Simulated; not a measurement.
# SrGaHSi, a composed functional: a self-consistent calculation at fixed positions

Program: an electronic-structure code (development build), plane waves with its own PAW datasets. The cell is disordered. It was generated, and needn't be a real material.

## Input

Lengths are in Å, energies in eV and positions fractional. Keys for the starting density, mixing and convergence are left out.

```yaml
crystal:
  lattice:
    - [4.790008, -0.039839, 0.169015]
    - [0.654972, 3.986825, 0.233376]
    - [-0.677722, -0.690068, 4.21908]
  atoms:
    - { symbol: Sr, position: [0.149507, 0.233987, 0.897223] }
    - { symbol: Ga, position: [0.606312, 0.26242, 0.447281] }
    - { symbol: H, position: [0.648511, 0.331631, 0.998039] }
    - { symbol: Si, position: [0.685767, 0.794592, 0.810975] }
kpoints:
  mp_grid: { grid: [4, 5, 4], shift: [0.5, 0.0, 0.0] }
magnetization:
  spin_polarized: false
scf:
  occupations: { method: fermi_dirac, width: 0.0344 }
  lower_state_search: "off"
hamiltonian:
  pseudopotentials: { kind: paw }
  xc: { exchange: slater, correlation: vwn5 }
basis:
  ecutwfc: 420
```

## Result

- Free energy: -7775.8295 eV per cell, -1943.9574 eV per atom (its zero depends on the PAW datasets)
- Energy extrapolated to zero smearing: -7775.8271 eV per cell
- Valence electrons: 28
- k-points at the start of the run: 40
- Spin: not polarised

Electrons near each atom are the smooth valence density's integral over a sphere (radii in Å: Sr 1.40, Ga 1.40, H 0.66, Si 1.40). The spheres may overlap, only waves up to 11 Å⁻¹ are summed, and the values aren't ionic charges.

| Atom | Electrons |
|---|---|
| Sr 1 | 8.17 |
| Ga 2 | 12.03 |
| H 3 | 0.59 |
| Si 4 | 3.23 |

Long-wave Fourier components of the smooth valence density, as its integral over the cell times exp(-iG·r), in electrons:

| h k l | d, Å | Re | Im |
|---|---|---|---|
| 1 0 0 | 4.710 | -6.03 | 4.18 |
| 0 0 1 | 4.271 | -3.28 | 2.51 |
| 0 1 0 | 3.974 | -0.04 | -15.1 |
| 1 0 -1 | 3.340 | 5.72 | -11.7 |
| 1 1 0 | 3.276 | 1.97 | 3.51 |
| 0 1 -1 | 3.083 | 1.99 | 3.83 |
| 1 0 1 | 3.013 | 11.6 | -3.79 |
| 1 -1 0 | 2.844 | -0.80 | -5.25 |
| 1 1 -1 | 2.830 | -11.8 | -3.69 |
| 0 1 1 | 2.762 | -0.20 | 5.21 |
| 1 1 1 | 2.417 | -3.43 | -10.9 |
| 1 -1 1 | 2.385 | 3.01 | 10.5 |
| 2 0 0 | 2.355 | 0.54 | -11.3 |
| 1 -1 -1 | 2.350 | 9.58 | 3.78 |

This state isn't known to be the ground state.
